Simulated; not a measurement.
# KF3Sn, a composed functional: a self-consistent calculation at fixed positions

Program: an electronic-structure code (development build), plane waves with its own PAW datasets. The cell is a known structure type with other elements put in, at an estimated volume. It was generated, and needn't be a real material.

## Input

Lengths are in Å, energies in eV and positions fractional. Keys for the starting density, mixing and convergence are left out.

```yaml
crystal:
  lattice:
    - [4.6679, 0.0, 0.0]
    - [0.0, 4.6679, 0.0]
    - [0.0, 0.0, 4.6679]
  atoms:
    - { symbol: K, position: [0.5, 0.5, 0.5] }
    - { symbol: F, position: [0.5, 0.0, 0.0] }
    - { symbol: F, position: [0.0, 0.5, 0.0] }
    - { symbol: F, position: [0.0, 0.0, 0.5] }
    - { symbol: Sn, position: [0.0, 0.0, 0.0] }
kpoints:
  mp_grid: { grid: [2, 2, 2], shift: [0, 0, 0] }
magnetization:
  spin_polarized: false
scf:
  occupations: { method: fermi_dirac, width: 0.0264 }
hamiltonian:
  pseudopotentials: { kind: paw }
  xc:
    exchange: pbe
    correlation: pbe
    exx: { coeff: 0.194, omega: 0.293 }
basis:
  ecutwfc: 420
```

## Result

The hybrid ran on the mesh above. Its free energy and density were then corrected to a 4×4×4 mesh, by adding the change that a PBE run showed between the two meshes.

- Free energy: -9993.7562 eV per cell, -1998.7512 eV per atom (its zero depends on the PAW datasets)
- Valence electrons: 44
- k-points at the start of the run: 4
- Spin: not polarised

Electrons near each atom are the smooth valence density's integral over a sphere (radii in Å: K 1.40, F 0.96, Sn 1.40). The spheres may overlap, only waves up to 11 Å⁻¹ are summed, and the values aren't ionic charges.

| Atom | Electrons |
|---|---|
| K 1 | 7.77 |
| F 2 | 6.71 |
| F 3 | 6.71 |
| F 4 | 6.71 |
| Sn 5 | 12.00 |

Long-wave Fourier components of the smooth valence density, as the integral over the cell of the density times exp(-iG·r), in electrons:

| h k l | d, Å | Re | Im |
|---|---|---|---|
| 0 0 1 | 4.668 | 10.4 | 0.00 |
| 0 1 0 | 4.668 | 10.4 | 0.00 |
| 1 0 0 | 4.668 | 10.4 | 0.00 |
| 0 1 1 | 3.301 | 8.36 | 0.00 |
| 0 1 -1 | 3.301 | 8.36 | 0.00 |
| 1 0 1 | 3.301 | 8.36 | 0.00 |
| 1 0 -1 | 3.301 | 8.36 | 0.00 |
| 1 1 0 | 3.301 | 8.36 | 0.00 |
| 1 -1 0 | 3.301 | 8.36 | 0.00 |
| 1 1 1 | 2.695 | -12.7 | 0.00 |
| 1 1 -1 | 2.695 | -12.7 | 0.00 |
| 1 -1 1 | 2.695 | -12.7 | 0.00 |
| 1 -1 -1 | 2.695 | -12.7 | 0.00 |
| 0 0 2 | 2.334 | 24.2 | 0.00 |

This state isn't known to be the ground state.
